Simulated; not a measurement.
# Ce5Pd4Si6, r2SCAN: a self-consistent calculation at fixed positions

Program: an electronic-structure code (development build), plane waves with its own PAW datasets. The cell is a known structure type with other elements put in, at an estimated volume. It was generated, and needn't be a real material.

## Input

Lengths are in Å, energies in eV and positions fractional. Keys for the starting density, mixing and convergence are left out.

```yaml
crystal:
  lattice:
    - [-2.1465689, 5.10627243, 7.10305051]
    - [4.29313779, 0.0, 0.0]
    - [2.1465689, 5.10627243, -7.10305051]
  atoms:
    - { symbol: Ce, position: [0.0, 0.0, 0.0] }
    - { symbol: Ce, position: [0.27248, 0.27248, 0.72752] }
    - { symbol: Ce, position: [0.72752, 0.72752, 0.27248] }
    - { symbol: Ce, position: [0.6719, 0.5, 0.6719] }
    - { symbol: Ce, position: [0.3281, 0.5, 0.3281] }
    - { symbol: Pd, position: [0.43572, 0.16844, 0.09884] }
    - { symbol: Pd, position: [0.90116, 0.16844, 0.56428] }
    - { symbol: Pd, position: [0.56428, 0.83156, 0.90116] }
    - { symbol: Pd, position: [0.09884, 0.83156, 0.43572] }
    - { symbol: Si, position: [0.72997, 0.35364, 0.02269] }
    - { symbol: Si, position: [0.97731, 0.35364, 0.27003] }
    - { symbol: Si, position: [0.27003, 0.64636, 0.97731] }
    - { symbol: Si, position: [0.02269, 0.64636, 0.72997] }
    - { symbol: Si, position: [0.41114, 0.91114, 0.58886] }
    - { symbol: Si, position: [0.58886, 0.08886, 0.41114] }
kpoints:
  mp_grid: { grid: [2, 5, 2], shift: [0.0, 0.5, 0.0] }
magnetization:
  spin_polarized: false
scf:
  occupations: { method: fermi_dirac, width: 0.0209 }
  lower_state_search: standard
hamiltonian:
  pseudopotentials: { kind: paw }
  xc: r2scan
basis:
  ecutwfc: 500
```

## Result

- Free energy: -64738.0470 eV per cell, -4315.8698 eV per atom (its zero depends on the PAW datasets)
- Energy extrapolated to zero smearing: -64738.0339 eV per cell
- Valence electrons: 156
- k-points at the start of the run: 9
- Spin: not polarised

Electrons near each atom are the smooth valence density's integral over a sphere (radii in Å: Ce 1.40, Pd 1.40, Si 1.40). The spheres may overlap, only waves up to 11 Å⁻¹ are summed, and the values aren't ionic charges.

| Atom | Electrons |
|---|---|
| Ce 1 | 9.21 |
| Ce 2 | 9.35 |
| Ce 3 | 9.35 |
| Ce 4 | 9.34 |
| Ce 5 | 9.34 |
| Pd 6 | 17.31 |
| Pd 7 | 17.31 |
| Pd 8 | 17.31 |
| Pd 9 | 17.31 |
| Si 10 | 3.35 |
| Si 11 | 3.35 |
| Si 12 | 3.35 |
| Si 13 | 3.35 |
| Si 14 | 3.51 |
| Si 15 | 3.51 |

Long-wave Fourier components of the smooth valence density, as its integral over the cell times exp(-iG·r), in electrons:

| h k l | d, Å | Re | Im |
|---|---|---|---|
| 0 0 1 | 8.292 | -5.85 | 0.00 |
| 1 0 0 | 8.292 | -5.85 | 0.00 |
| 1 0 -1 | 7.103 | -24.3 | 0.00 |
| 1 0 1 | 5.106 | -38.8 | 0.00 |
| 1 0 -2 | 4.296 | 7.23 | 0.00 |
| 2 0 -1 | 4.296 | 7.23 | 0.00 |
| 0 0 2 | 4.146 | 16.5 | 0.00 |
| 2 0 0 | 4.146 | 16.5 | 0.00 |
| 1 -1 -1 | 4.110 | 17.3 | 0.00 |
| 0 1 0 | 4.110 | 17.3 | 0.00 |
| 0 1 1 | 3.958 | 10.5 | 0.00 |
| 1 -1 0 | 3.958 | 10.5 | 0.00 |
| 2 0 -2 | 3.551 | -4.68 | 0.00 |
| 1 -1 -2 | 3.457 | 2.77 | 0.00 |

This state isn't known to be the ground state.
